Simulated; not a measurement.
# Ti2Se2, PBEsol +U: a self-consistent calculation at fixed positions

Program: an electronic-structure code (development build), plane waves with its own PAW datasets. The cell is a known structure type with other elements put in, at an estimated volume. It was generated, and needn't be a real material.

## Input

Lengths are in Å, energies in eV and positions fractional. Keys for the starting density, mixing and convergence are left out.

```yaml
crystal:
  lattice:
    - [5.66322998, 2.83161499, 2.83161499]
    - [2.83161499, 5.66322998, 2.83161499]
    - [2.83161499, 2.83161499, 5.66322998]
  atoms:
    - { symbol: Ti, position: [0.0, 0.0, 0.0], spin: 2.0 }
    - { symbol: Ti, position: [0.5, 0.5, 0.5], spin: -2.0 }
    - { symbol: Se, position: [0.25, 0.25, 0.25] }
    - { symbol: Se, position: [0.75, 0.75, 0.75] }
kpoints:
  mp_grid: { grid: [5, 5, 5], shift: [0.0, 0.0, 0.0] }
magnetization:
  spin_polarized: true
scf:
  occupations: { method: fermi_dirac, width: 0.014 }
hamiltonian:
  pseudopotentials: { kind: paw }
  xc: pbesol
  hubbard:
    projectors: all-electron-ortho-atomic
    sites: [{ species: Ti, l: d, u_eff: 1.73 }]
basis:
  ecutwfc: 420
```

## Result

- Free energy: -15796.7392 eV per cell, -3949.1848 eV per atom (its zero depends on the PAW datasets)
- Energy extrapolated to zero smearing: -15796.7392 eV per cell
- Valence electrons: 56
- k-points at the start of the run: 63 (the crystal's symmetry wasn't imposed)
- Spin: collinear
- Total spin moment of the cell: about 0.0 μB

Electrons near each atom are the smooth valence density's integral over a sphere (radii in Å: Ti 1.40, Se 1.40). The spheres may overlap, only waves up to 11 Å⁻¹ are summed, and the values aren't ionic charges. The spin moments are the program's own, from other spheres that don't overlap.

| Atom | Electrons | Spin moment, μB |
|---|---|---|
| Ti 1 | 10.56 | 1.61 |
| Ti 2 | 10.56 | -1.61 |
| Se 3 | 15.05 | 0.00 |
| Se 4 | 15.05 | 0.00 |

Long-wave Fourier components of the smooth valence density, as the integral over the cell of the density times exp(-iG·r), in electrons:

| h k l | d, Å | Re | Im |
|---|---|---|---|
| 2 2 2 | 3.270 | -7.54 | 0.00 |
| 1 0 1 | 3.270 | -7.55 | 0.00 |
| 1 1 0 | 3.270 | -7.45 | 0.00 |
| 0 1 1 | 3.270 | -7.55 | 0.00 |
| 2 1 1 | 2.832 | 34.9 | 0.00 |
| 1 1 2 | 2.832 | 34.8 | 0.00 |
| 1 2 1 | 2.832 | 34.9 | 0.00 |
| 2 3 3 | 2.002 | 25.2 | 0.00 |
| 3 2 3 | 2.002 | 25.2 | 0.00 |
| 3 3 2 | 2.002 | 25.6 | 0.00 |
| 1 0 -1 | 2.002 | 25.6 | 0.00 |
| 1 -1 0 | 2.002 | 25.2 | 0.00 |
| 0 1 -1 | 2.002 | 25.6 | 0.00 |
| 3 3 4 | 1.708 | -5.47 | 0.00 |

This state isn't known to be the ground state.
